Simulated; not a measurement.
# Th2Cl8, a composed functional: a self-consistent calculation at fixed positions

Program: an electronic-structure code (development build), plane waves with its own PAW datasets. The cell is a known structure type with other elements put in, then strained and with its atoms displaced. It was generated, and needn't be a real material.

## Input

Lengths are in Å, energies in eV and positions fractional. Keys for the starting density, mixing and convergence are left out.

```yaml
crystal:
  lattice:
    - [-4.27632, 4.26576, 3.676593]
    - [4.222335, -4.288416, 3.641253]
    - [4.249043, 4.261139, -3.702149]
  atoms:
    - { symbol: Th, position: [0.005675, 0.000486, 0.012622] }
    - { symbol: Th, position: [0.76139, 0.278582, 0.49631] }
    - { symbol: Cl, position: [0.199776, 0.906006, 0.289562] }
    - { symbol: Cl, position: [0.659666, 0.880036, 0.210582] }
    - { symbol: Cl, position: [0.650023, 0.890322, 0.695148] }
    - { symbol: Cl, position: [0.651173, 0.433001, 0.775311] }
    - { symbol: Cl, position: [0.542792, 0.339239, 0.234295] }
    - { symbol: Cl, position: [0.081728, 0.772267, 0.732571] }
    - { symbol: Cl, position: [0.113804, 0.338479, 0.761631] }
    - { symbol: Cl, position: [0.074055, 0.3664, 0.264731] }
kpoints:
  mp_grid: { grid: [3, 4, 3], shift: [0.5, 0.5, 0.0] }
magnetization:
  spin_polarized: false
scf:
  occupations: { method: methfessel_paxton, width: 0.2685 }
  lower_state_search: "off"
hamiltonian:
  pseudopotentials: { kind: paw }
  xc:
    exchange: { pbe: { weight: 1.0, kappa: 0.843, mu: 0.1252 } }
    correlation: pbesol
basis:
  ecutwfc: 420
```

## Result

- Free energy: -34630.2904 eV per cell, -3463.0290 eV per atom (its zero depends on the PAW datasets)
- Energy extrapolated to zero smearing: -34630.2904 eV per cell
- Valence electrons: 80
- k-points at the start of the run: 18
- Spin: not polarised

Electrons near each atom are the smooth valence density's integral over a sphere (radii in Å: Th 1.40, Cl 1.28). The spheres may overlap, only waves up to 11 Å⁻¹ are summed, and the values aren't ionic charges.

| Atom | Electrons |
|---|---|
| Th 1 | 8.77 |
| Th 2 | 8.88 |
| Cl 3 | 6.29 |
| Cl 4 | 6.27 |
| Cl 5 | 6.30 |
| Cl 6 | 6.31 |
| Cl 7 | 6.40 |
| Cl 8 | 6.34 |
| Cl 9 | 6.32 |
| Cl 10 | 6.34 |

Long-wave Fourier components of the smooth valence density, as its integral over the cell times exp(-iG·r), in electrons:

| h k l | d, Å | Re | Im |
|---|---|---|---|
| 1 -1 0 | 6.029 | -0.03 | -0.53 |
| 0 0 1 | 5.990 | -1.31 | -0.87 |
| 1 0 -1 | 5.578 | 9.68 | -10.2 |
| 0 1 -1 | 5.570 | 11.1 | 11.4 |
| 1 0 0 | 5.536 | 9.66 | 8.99 |
| 0 1 0 | 5.498 | 5.74 | -7.89 |
| 1 -1 1 | 4.263 | 13.7 | 0.58 |
| 1 -1 -1 | 4.235 | 13.8 | 0.26 |
| 1 1 -1 | 3.659 | 1.66 | 2.10 |
| 2 -1 -1 | 3.389 | 1.42 | -0.17 |
| 0 1 -2 | 3.388 | 1.82 | 0.49 |
| 2 -1 0 | 3.386 | -2.87 | 2.13 |
| 1 -2 1 | 3.384 | -2.04 | 0.52 |
| 1 0 -2 | 3.382 | -1.01 | 1.87 |

This state isn't known to be the ground state.
